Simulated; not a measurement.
# Sr2Cu3I2O4, r2SCAN: a self-consistent calculation at fixed positions

Program: an electronic-structure code (development build), plane waves with its own PAW datasets. The cell is a known structure type with other elements put in, then strained and with its atoms displaced. It was generated, and needn't be a real material.

## Input

Lengths are in Å, energies in eV and positions fractional. Keys for the starting density, mixing and convergence are left out.

```yaml
crystal:
  lattice:
    - [0.040519, 5.927611, 0.132067]
    - [5.860283, 0.040519, -0.056835]
    - [3.015909, 2.831845, -6.681333]
  atoms:
    - { symbol: Sr, position: [0.347738, 0.359923, 0.279292] }
    - { symbol: Sr, position: [0.633604, 0.63853, 0.72242] }
    - { symbol: Cu, position: [0.513282, 0.995813, 0.985947] }
    - { symbol: Cu, position: [0.009089, 0.50128, 0.0064] }
    - { symbol: Cu, position: [0.991137, 0.016456, 0.993667] }
    - { symbol: I, position: [0.748571, 0.241804, 0.50077] }
    - { symbol: I, position: [0.26124, 0.748811, 0.502938] }
    - { symbol: O, position: [0.236925, 0.242067, 0.006705] }
    - { symbol: O, position: [0.251969, 0.735777, 0.008545] }
    - { symbol: O, position: [0.745622, 0.744394, 0.000573] }
    - { symbol: O, position: [0.754134, 0.254524, 0.992897] }
kpoints:
  mp_grid: { grid: [3, 4, 3], shift: [0.5, 0.0, 0.0] }
magnetization:
  spin_polarized: false
scf:
  occupations: { method: gaussian, width: 0.208 }
  lower_state_search: "off"
hamiltonian:
  pseudopotentials: { kind: paw }
  xc: r2scan
basis:
  ecutwfc: 500
```

## Result

- Free energy: -44338.3246 eV per cell, -4030.7568 eV per atom (its zero depends on the PAW datasets)
- Energy extrapolated to zero smearing: -44338.2680 eV per cell
- Valence electrons: 135
- k-points at the start of the run: 19
- Spin: not polarised

Electrons near each atom are the smooth valence density's integral over a sphere (radii in Å: Sr 1.40, Cu 1.40, I 1.40, O 0.95). The spheres may overlap, only waves up to 11 Å⁻¹ are summed, and the values aren't ionic charges.

| Atom | Electrons |
|---|---|
| Sr 1 | 7.97 |
| Sr 2 | 7.95 |
| Cu 3 | 18.43 |
| Cu 4 | 18.50 |
| Cu 5 | 18.42 |
| I 6 | 15.19 |
| I 7 | 15.18 |
| O 8 | 5.58 |
| O 9 | 5.57 |
| O 10 | 5.58 |
| O 11 | 5.58 |

Long-wave Fourier components of the smooth valence density, as its integral over the cell times exp(-iG·r), in electrons:

| h k l | d, Å | Re | Im |
|---|---|---|---|
| 0 0 1 | 6.713 | 43.2 | 1.60 |
| 1 0 0 | 5.511 | 7.18 | 0.90 |
| 0 1 1 | 5.410 | 6.50 | 1.68 |
| 0 1 0 | 5.331 | 7.69 | -1.19 |
| 1 0 1 | 5.331 | 8.25 | -0.67 |
| 1 1 1 | 4.196 | -29.2 | 1.43 |
| 1 -1 0 | 4.136 | -29.2 | 8.01 |
| 1 0 -1 | 3.651 | 27.5 | 3.30 |
| 1 -1 -1 | 3.595 | 5.79 | 4.58 |
| 0 1 2 | 3.591 | 25.8 | 4.09 |
| 1 1 0 | 3.587 | 5.63 | 0.13 |
| 1 1 2 | 3.530 | 6.18 | -0.27 |
| 0 1 -1 | 3.523 | 23.5 | -3.56 |
| 1 0 2 | 3.495 | 22.1 | -0.94 |

This state isn't known to be the ground state.
